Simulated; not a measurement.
# Co2C2O6, PBE: a self-consistent calculation at fixed positions

Program: an electronic-structure code (development build), plane waves with its own PAW datasets. The cell is strained, with displaced atoms. It was generated, and needn't be a real material.

## Input

Lengths are in Å, energies in eV and positions fractional. Keys for the starting density, mixing and convergence are left out.

```yaml
crystal:
  lattice:
    - [4.580514, -0.009385, 0.000272]
    - [-2.298385, 3.95996, 0.002852]
    - [0.00571, -2.63315, 4.915246]
  atoms:
    - { symbol: Co, position: [0.015456, 0.02381, 0.99105] }
    - { symbol: Co, position: [0.484955, 0.986014, 0.492964] }
    - { symbol: C, position: [0.238207, 0.499146, 0.747275] }
    - { symbol: C, position: [0.756808, 0.517156, 0.263465] }
    - { symbol: O, position: [0.982789, 0.234323, 0.75448] }
    - { symbol: O, position: [0.531563, 0.498613, 0.754936] }
    - { symbol: O, position: [0.241546, 0.78916, 0.751463] }
    - { symbol: O, position: [0.045042, 0.757885, 0.243211] }
    - { symbol: O, position: [0.477738, 0.492143, 0.243544] }
    - { symbol: O, position: [0.748081, 0.244686, 0.254131] }
kpoints:
  mp_grid: { grid: [5, 5, 4], shift: [0.5, 0.5, 0.5] }
magnetization:
  spin_polarized: false
scf:
  occupations: { method: cold, width: 0.0162 }
  lower_state_search: "off"
hamiltonian:
  pseudopotentials: { kind: paw }
  xc: pbe
basis:
  ecutwfc: 420
```

## Result

- Free energy: -14152.0636 eV per cell, -1415.2064 eV per atom (its zero depends on the PAW datasets)
- Energy extrapolated to zero smearing: -14152.0635 eV per cell
- Valence electrons: 78
- k-points at the start of the run: 50
- Spin: not polarised

Electrons near each atom are the smooth valence density's integral over a sphere (radii in Å: Co 1.39, C 1.06, O 0.95). The spheres may overlap, only waves up to 11 Å⁻¹ are summed, and the values aren't ionic charges.

| Atom | Electrons |
|---|---|
| Co 1 | 16.72 |
| Co 2 | 16.71 |
| C 3 | 6.01 |
| C 4 | 6.65 |
| O 5 | 6.10 |
| O 6 | 5.87 |
| O 7 | 5.94 |
| O 8 | 6.00 |
| O 9 | 6.08 |
| O 10 | 6.09 |

Long-wave Fourier components of the smooth valence density, as the integral over the cell of the density times exp(-iG·r), in electrons:

| h k l | d, Å | Re | Im |
|---|---|---|---|
| 0 0 1 | 4.917 | 0.37 | 0.16 |
| 1 -1 0 | 3.835 | -1.13 | -1.21 |
| 1 0 0 | 3.823 | 0.38 | -3.20 |
| 0 1 -1 | 3.819 | -0.53 | -4.48 |
| 1 -1 1 | 3.495 | 15.9 | 3.11 |
| 0 1 0 | 3.488 | 14.3 | -0.99 |
| 1 0 -1 | 3.486 | 15.8 | -2.31 |
| 1 -1 -1 | 2.703 | 33.2 | -1.25 |
| 1 0 1 | 2.699 | 32.3 | 1.39 |
| 0 1 -2 | 2.695 | 32.5 | -2.76 |
| 0 0 2 | 2.459 | -3.71 | 2.58 |
| 1 -1 2 | 2.368 | 0.62 | 1.83 |
| 0 1 1 | 2.367 | 0.07 | -1.33 |
| 1 0 -2 | 2.364 | 0.07 | -1.96 |

This state isn't known to be the ground state. Spin polarisation was switched off, and a magnetic state may lie much lower.
